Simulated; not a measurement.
# Pd2Cl4, r2SCAN0: a self-consistent calculation at fixed positions

Program: an electronic-structure code (development build), plane waves with its own PAW datasets. The cell is strained, with displaced atoms. It was generated, and needn't be a real material.

## Input

Lengths are in Å, energies in eV and positions fractional. Keys for the starting density, mixing and convergence are left out.

```yaml
crystal:
  lattice:
    - [3.709165, 0.012798, -0.025532]
    - [0.01122, 3.250523, 0.008091]
    - [-0.073713, 0.026648, 10.870512]
  atoms:
    - { symbol: Pd, position: [0.035758, 0.476935, 0.987625], spin: 1.0 }
    - { symbol: Pd, position: [0.47976, 0.993162, 0.499057], spin: 1.0 }
    - { symbol: Cl, position: [0.156933, 0.972052, 0.125902] }
    - { symbol: Cl, position: [0.354115, 0.50877, 0.622149] }
    - { symbol: Cl, position: [0.725399, 0.471945, 0.380072] }
    - { symbol: Cl, position: [0.85031, 0.992565, 0.878156] }
kpoints:
  mp_grid: { grid: [3, 3, 1], shift: [0, 0, 0] }
magnetization:
  spin_polarized: true
scf:
  occupations: { method: fermi_dirac }
hamiltonian:
  pseudopotentials: { kind: paw }
  xc: r2scan0
basis:
  ecutwfc: 500
```

## Result

The hybrid ran on the mesh above. Its free energy and density were then corrected to a 5×6×2 mesh, by adding the change that an r2SCAN run showed between the two meshes.

- Free energy: -18305.8639 eV per cell, -3050.9773 eV per atom (its zero depends on the PAW datasets)
- Valence electrons: 64
- k-points at the start of the run: 5
- Spin: collinear, with every site's spin moment under 0.01 μB

Electrons near each atom are the smooth valence density's integral over a sphere (radii in Å: Pd 1.40, Cl 1.28). The spheres may overlap, only waves up to 11 Å⁻¹ are summed, and the values aren't ionic charges.

| Atom | Electrons |
|---|---|
| Pd 1 | 17.88 |
| Pd 2 | 17.76 |
| Cl 3 | 6.37 |
| Cl 4 | 6.50 |
| Cl 5 | 6.36 |
| Cl 6 | 6.58 |

Long-wave Fourier components of the smooth valence density, as the integral over the cell of the density times exp(-iG·r), in electrons:

| h k l | d, Å | Re | Im |
|---|---|---|---|
| 0 0 1 | 10.870 | -0.22 | 1.17 |
| 0 0 2 | 5.435 | 31.5 | 2.53 |
| 1 0 0 | 3.709 | 1.43 | -3.82 |
| 0 0 3 | 3.623 | -0.71 | 2.92 |
| 1 0 -1 | 3.525 | 30.4 | -1.72 |
| 1 0 1 | 3.495 | 31.3 | -2.02 |
| 0 1 0 | 3.250 | 0.12 | -0.86 |
| 0 1 1 | 3.119 | -13.3 | -2.43 |
| 0 1 -1 | 3.110 | -13.1 | -0.24 |
| 1 0 -2 | 3.083 | 11.3 | -7.21 |
| 1 0 2 | 3.044 | -11.8 | -0.42 |
| 0 1 2 | 2.796 | 1.39 | -2.60 |
| 0 1 -2 | 2.784 | -1.36 | 0.34 |
| 0 0 4 | 2.717 | 9.06 | 4.00 |

This state isn't known to be the ground state.
